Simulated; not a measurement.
# Sn2Lu2Au2Re, r2SCAN: a self-consistent calculation at fixed positions

Program: an electronic-structure code (development build), plane waves with its own PAW datasets. The cell is a crystal's, with a point defect. It was generated, and needn't be a real material.

## Input

Lengths are in Å, energies in eV and positions fractional. Keys for the starting density, mixing and convergence are left out.

```yaml
crystal:
  lattice:
    - [-3.410787, 0.083785, 3.292452]
    - [3.492985, 0.112736, 3.37465]
    - [0.028951, 6.814413, 0.196521]
  atoms:
    - { symbol: Sn, position: [0.969951, 0.025934, 0.964636] }
    - { symbol: Sn, position: [0.512027, 0.542903, 0.486397] }
    - { symbol: Lu, position: [0.000296, 0.034389, 0.515066] }
    - { symbol: Lu, position: [0.486984, 0.506049, 0.989829] }
    - { symbol: Au, position: [0.01129, 0.544533, 0.250989] }
    - { symbol: Au, position: [0.450263, 0.930616, 0.742981] }
    - { symbol: Re, position: [0.553044, 0.026468, 0.2] }
kpoints:
  mp_grid: { grid: [4, 4, 3], shift: [0.0, 0.5, 0.5] }
magnetization:
  spin_polarized: false
scf:
  occupations: { method: gaussian, width: 0.2029 }
  lower_state_search: "off"
hamiltonian:
  pseudopotentials: { kind: paw }
  xc: r2scan
basis:
  ecutwfc: 500
```

## Result

- Free energy: -78773.0261 eV per cell, -11253.2894 eV per atom (its zero depends on the PAW datasets)
- Energy extrapolated to zero smearing: -78772.9837 eV per cell
- Valence electrons: 131
- k-points at the start of the run: 24
- Spin: not polarised

Electrons near each atom are the smooth valence density's integral over a sphere (radii in Å: Sn 1.40, Lu 1.40, Au 1.40, Re 1.40). The spheres may overlap, only waves up to 11 Å⁻¹ are summed, and the values aren't ionic charges.

| Atom | Electrons |
|---|---|
| Sn 1 | 12.43 |
| Sn 2 | 12.28 |
| Lu 3 | 22.86 |
| Lu 4 | 23.05 |
| Au 5 | 17.92 |
| Au 6 | 18.11 |
| Re 7 | 13.63 |

Long-wave Fourier components of the smooth valence density, as its integral over the cell times exp(-iG·r), in electrons:

| h k l | d, Å | Re | Im |
|---|---|---|---|
| 0 0 1 | 6.806 | 3.07 | -7.42 |
| 0 1 0 | 4.850 | 10.6 | 6.40 |
| 1 0 0 | 4.736 | -10.5 | -0.88 |
| 0 1 1 | 4.041 | -19.7 | 20.4 |
| 1 0 1 | 3.955 | -15.8 | -13.9 |
| 0 1 -1 | 3.864 | -13.9 | -20.1 |
| 1 0 -1 | 3.823 | -28.4 | 15.2 |
| 1 -1 0 | 3.451 | 18.8 | 11.6 |
| 0 0 2 | 3.403 | 19.9 | -2.33 |
| 1 1 0 | 3.329 | 23.7 | -5.72 |
| 1 -1 -1 | 3.087 | 1.36 | -11.5 |
| 1 -1 1 | 3.069 | -5.69 | 11.5 |
| 1 1 1 | 3.061 | 15.1 | 22.5 |
| 1 1 -1 | 2.924 | -16.5 | -4.09 |

This state isn't known to be the ground state.
